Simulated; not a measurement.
# NCH, a composed functional: a self-consistent calculation at fixed positions

Program: an electronic-structure code (development build), plane waves with its own PAW datasets. The system is an isolated atom, molecule or cluster in a periodic box.

## Input

Lengths are in Å, energies in eV and positions fractional. Keys for the starting density, mixing and convergence are left out.

```yaml
crystal:
  lattice:
    - [12.506411, 0.0, 0.0]
    - [0.0, 12.298428, 0.0]
    - [0.0, 0.0, 13.130896]
  atoms:
    - { symbol: "N", position: [0.455356641, 0.53694264, 0.433700598] }
    - { symbol: C, position: [0.494392358, 0.497761903, 0.49902164] }
    - { symbol: H, position: [0.544643359, 0.46305736, 0.566299402] }
kpoints:
  mp_grid: { grid: [1, 1, 1], shift: [0.0, 0.0, 0.0] }
magnetization:
  spin_polarized: false
scf:
  occupations: { method: fixed }
  lower_state_search: "off"
hamiltonian:
  pseudopotentials: { kind: paw }
  xc: { exchange: { slater: 0.82, b88: 0.18 }, correlation: lda }
basis:
  ecutwfc: 420
```

## Result

- Free energy: -636.2670 eV per cell, -212.0890 eV per atom (its zero depends on the PAW datasets)
- Valence electrons: 10
- k-points at the start of the run: 1
- Spin: not polarised

Electrons near each atom are the smooth valence density's integral over a sphere (radii in Å: N 1.02, C 1.06, H 0.66). The spheres may overlap, only waves up to 11 Å⁻¹ are summed, and the values aren't ionic charges.

| Atom | Electrons |
|---|---|
| N 1 | 5.38 |
| C 2 | 4.94 |
| H 3 | 0.72 |

Long-wave Fourier components of the smooth valence density, as its integral over the cell times exp(-iG·r), in electrons:

| h k l | d, Å | Re | Im |
|---|---|---|---|
| 0 0 1 | 13.131 | -9.22 | -1.82 |
| 1 0 0 | 12.506 | -9.47 | -1.36 |
| 0 1 0 | 12.298 | -9.53 | 0.97 |
| 1 0 1 | 9.056 | 8.08 | 2.91 |
| 1 0 -1 | 9.056 | 9.39 | -0.48 |
| 0 1 1 | 8.976 | 9.33 | 0.87 |
| 0 1 -1 | 8.976 | 8.24 | -2.57 |
| 1 1 0 | 8.769 | 9.40 | 0.39 |
| 1 -1 0 | 8.769 | 8.66 | 2.19 |
| 1 1 1 | 7.292 | -8.55 | -2.08 |
| 1 1 -1 | 7.292 | -8.77 | 1.36 |
| 1 -1 1 | 7.292 | -6.88 | -3.42 |
| 1 -1 -1 | 7.292 | -9.13 | -0.46 |
| 0 0 2 | 6.565 | 7.15 | 3.06 |

This state isn't known to be the ground state.
